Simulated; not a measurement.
# TeO2Tb2, PBEsol: a self-consistent calculation at fixed positions

Program: an electronic-structure code (development build), plane waves with its own PAW datasets. The cell is strained, with displaced atoms. It was generated, and needn't be a real material.

## Input

Lengths are in Å, energies in eV and positions fractional. Keys for the starting density, mixing and convergence are left out.

```yaml
crystal:
  lattice:
    - [-0.075816, 3.95506, 0.006463]
    - [4.100293, -0.075816, 0.00428]
    - [2.005472, 1.929405, -6.168136]
  atoms:
    - { symbol: Te, position: [0.008355, 0.906181, 0.03571] }
    - { symbol: O, position: [0.199527, 0.735312, 0.471249] }
    - { symbol: O, position: [0.686852, 0.286928, 0.536462] }
    - { symbol: Tb, position: [0.356097, 0.407711, 0.287553] }
    - { symbol: Tb, position: [0.688487, 0.700349, 0.702882] }
kpoints:
  mp_grid: { grid: [5, 5, 3], shift: [0.0, 0.0, 0.0] }
magnetization:
  spin_polarized: false
scf:
  occupations: { method: tetrahedron }
  lower_state_search: "off"
hamiltonian:
  pseudopotentials: { kind: paw }
  xc: pbesol
basis:
  ecutwfc: 420
```

## Result

- Free energy: -27693.4583 eV per cell, -5538.6917 eV per atom (its zero depends on the PAW datasets)
- Valence electrons: 66
- k-points at the start of the run: 38
- Spin: not polarised

Electrons near each atom are the smooth valence density's integral over a sphere (radii in Å: Te 1.40, O 0.95, Tb 1.40). The spheres may overlap, only waves up to 11 Å⁻¹ are summed, and the values aren't ionic charges.

| Atom | Electrons |
|---|---|
| Te 1 | 14.23 |
| O 2 | 5.63 |
| O 3 | 5.57 |
| Tb 4 | 16.99 |
| Tb 5 | 16.92 |

Long-wave Fourier components of the smooth valence density, as its integral over the cell times exp(-iG·r), in electrons:

| h k l | d, Å | Re | Im |
|---|---|---|---|
| 0 0 1 | 6.173 | -6.26 | -3.09 |
| 0 1 0 | 3.892 | -7.84 | 12.1 |
| 0 1 1 | 3.887 | -1.50 | 8.95 |
| 1 0 0 | 3.768 | -2.61 | 1.17 |
| 1 0 1 | 3.761 | -9.59 | -1.53 |
| 0 0 2 | 3.087 | -3.37 | -5.88 |
| 0 1 -1 | 2.907 | 25.5 | -0.92 |
| 0 1 2 | 2.901 | 24.4 | -3.87 |
| 1 -1 0 | 2.900 | 21.5 | -4.57 |
| 1 0 -1 | 2.856 | 32.2 | -1.35 |
| 1 0 2 | 2.846 | 30.3 | -4.90 |
| 1 1 1 | 2.793 | 20.1 | -8.91 |
| 1 -1 -1 | 2.626 | 6.48 | -1.39 |
| 1 -1 1 | 2.624 | 9.98 | -3.70 |

This state isn't known to be the ground state.
